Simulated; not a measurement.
# Pb2Ti2O6, PBE +U: a self-consistent calculation at fixed positions

Program: an electronic-structure code (development build), plane waves with its own PAW datasets. The cell matches entry 2107525 of the Crystallography Open Database, at 1.043 times its volume per atom.

## Input

Lengths are in Å, energies in eV and positions fractional. Keys for the starting density, mixing and convergence are left out.

```yaml
crystal:
  lattice:
    - [3.98998016, 3.98998016, 0.0]
    - [3.98998016, -3.98998016, 0.0]
    - [0.0, 0.0, 4.12629612]
  atoms:
    - { symbol: Pb, position: [0.0, 0.0, 0.0] }
    - { symbol: Pb, position: [0.5, 0.5, 0.0] }
    - { symbol: Ti, position: [0.0, 0.5, 0.5284], spin: 1.0 }
    - { symbol: Ti, position: [0.5, 0.0, 0.5284], spin: 1.0 }
    - { symbol: O, position: [0.0, 0.5, 0.084] }
    - { symbol: O, position: [0.5, 0.0, 0.084] }
    - { symbol: O, position: [0.25, 0.25, 0.582] }
    - { symbol: O, position: [0.75, 0.75, 0.582] }
    - { symbol: O, position: [0.25, 0.75, 0.582] }
    - { symbol: O, position: [0.75, 0.25, 0.582] }
kpoints:
  mp_grid: { grid: [3, 3, 4], shift: [0.0, 0.0, 0.5] }
magnetization:
  spin_polarized: true
scf:
  occupations: { method: gaussian, width: 0.0372 }
hamiltonian:
  pseudopotentials: { kind: paw }
  xc: pbe
  hubbard:
    projectors: all-electron-ortho-atomic
    sites:
      - { species: Ti, l: d, u_eff: 6.45 }
      - { species: O, l: p, u_eff: 3.36 }
total_charge: 1
basis:
  ecutwfc: 420
```

## Result

- Free energy: -32214.7779 eV per cell, -3221.4778 eV per atom (its zero depends on the PAW datasets)
- Energy extrapolated to zero smearing: -32214.7779 eV per cell
- Valence electrons: 87
- k-points at the start of the run: 18 (the crystal's symmetry wasn't imposed)
- Spin: collinear
- Total spin moment of the cell: about -1.0 μB

Electrons near each atom are the smooth valence density's integral over a sphere (radii in Å: Pb 1.40, Ti 1.40, O 0.95). The spheres may overlap, only waves up to 11 Å⁻¹ are summed, and the values aren't ionic charges. The spin moments are the program's own, from other spheres that don't overlap.

| Atom | Electrons | Spin moment, μB |
|---|---|---|
| Pb 1 | 11.66 | -0.03 |
| Pb 2 | 11.66 | -0.03 |
| Ti 3 | 11.40 | 0.05 |
| Ti 4 | 11.40 | 0.05 |
| O 5 | 5.70 | -0.08 |
| O 6 | 5.70 | -0.08 |
| O 7 | 5.68 | -0.21 |
| O 8 | 5.68 | -0.21 |
| O 9 | 5.68 | -0.21 |
| O 10 | 5.68 | -0.21 |

Long-wave Fourier components of the smooth valence density, as its integral over the cell times exp(-iG·r), in electrons:

| h k l | d, Å | Re | Im |
|---|---|---|---|
| 0 0 1 | 4.126 | -6.79 | 7.94 |
| 1 -1 0 | 3.990 | -8.50 | 0.00 |
| 1 1 0 | 3.990 | -8.50 | 0.00 |
| 1 -1 1 | 2.868 | 19.8 | 2.07 |
| 1 -1 -1 | 2.868 | 19.8 | -2.07 |
| 1 1 1 | 2.868 | 19.8 | 2.07 |
| 1 1 -1 | 2.868 | 19.8 | -2.07 |
| 0 2 0 | 2.821 | 18.5 | 0.00 |
| 2 0 0 | 2.821 | 18.5 | 0.00 |
| 0 2 1 | 2.329 | 19.1 | -9.04 |
| 0 2 -1 | 2.329 | 19.1 | 9.04 |
| 2 0 1 | 2.329 | 19.1 | -9.04 |
| 2 0 -1 | 2.329 | 19.1 | 9.04 |
| 0 0 2 | 2.063 | 27.8 | -19.8 |

This state isn't known to be the ground state.
